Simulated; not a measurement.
# Hg2GeRb4, a composed functional: a self-consistent calculation at fixed positions

Program: an electronic-structure code (development build), plane waves with its own PAW datasets. The cell is disordered. It was generated, and needn't be a real material.

## Input

Lengths are in Å, energies in eV and positions fractional. Keys for the starting density, mixing and convergence are left out.

```yaml
crystal:
  lattice:
    - [7.41733, 0.377615, -0.722174]
    - [0.065352, 6.330143, -0.056563]
    - [0.363235, -0.859801, 6.300822]
  atoms:
    - { symbol: Hg, position: [0.852397, 0.882296, 0.974522] }
    - { symbol: Ge, position: [0.145437, 0.98748, 0.764558] }
    - { symbol: Rb, position: [0.439294, 0.585665, 0.535683] }
    - { symbol: Rb, position: [0.694759, 0.398236, 0.017079] }
    - { symbol: Rb, position: [0.962157, 0.530903, 0.552133] }
    - { symbol: Rb, position: [0.69788, 0.042749, 0.45917] }
    - { symbol: Hg, position: [0.184329, 0.615392, 0.031653] }
kpoints:
  mp_grid: { grid: [3, 3, 3], shift: [0.0, 0.5, 0.5] }
magnetization:
  spin_polarized: false
scf:
  occupations: { method: fermi_dirac, width: 0.0106 }
  lower_state_search: "off"
hamiltonian:
  pseudopotentials: { kind: paw }
  xc: { exchange: b88, correlation: lda }
basis:
  ecutwfc: 420
```

## Result

- Free energy: -45528.9811 eV per cell, -6504.1402 eV per atom (its zero depends on the PAW datasets)
- Energy extrapolated to zero smearing: -45528.9799 eV per cell
- Valence electrons: 90
- k-points at the start of the run: 14
- Spin: not polarised

Electrons near each atom are the smooth valence density's integral over a sphere (radii in Å: Hg 1.40, Ge 1.40, Rb 1.40). The spheres may overlap, only waves up to 11 Å⁻¹ are summed, and the values aren't ionic charges.

| Atom | Electrons |
|---|---|
| Hg 1 | 18.66 |
| Ge 2 | 12.66 |
| Rb 3 | 7.49 |
| Rb 4 | 7.49 |
| Rb 5 | 7.51 |
| Rb 6 | 7.49 |
| Hg 7 | 18.58 |

Long-wave Fourier components of the smooth valence density, as its integral over the cell times exp(-iG·r), in electrons:

| h k l | d, Å | Re | Im |
|---|---|---|---|
| 1 0 0 | 7.442 | 21.8 | 0.68 |
| 0 0 1 | 6.300 | 22.8 | 13.4 |
| 0 1 0 | 6.256 | 0.65 | 23.8 |
| 1 1 0 | 4.926 | 16.4 | 25.0 |
| 1 0 -1 | 4.900 | 10.0 | -10.6 |
| 0 1 -1 | 4.789 | 3.64 | 3.18 |
| 1 0 1 | 4.722 | 22.9 | 7.31 |
| 1 -1 0 | 4.662 | 0.70 | 1.62 |
| 1 1 -1 | 4.164 | -1.66 | 16.0 |
| 0 1 1 | 4.156 | -1.09 | 26.3 |
| 1 -1 1 | 3.903 | 15.1 | 7.79 |
| 2 0 0 | 3.721 | -16.7 | -7.75 |
| 1 1 1 | 3.648 | 17.5 | 25.4 |
| 1 -1 -1 | 3.610 | -5.60 | -13.5 |

This state isn't known to be the ground state.
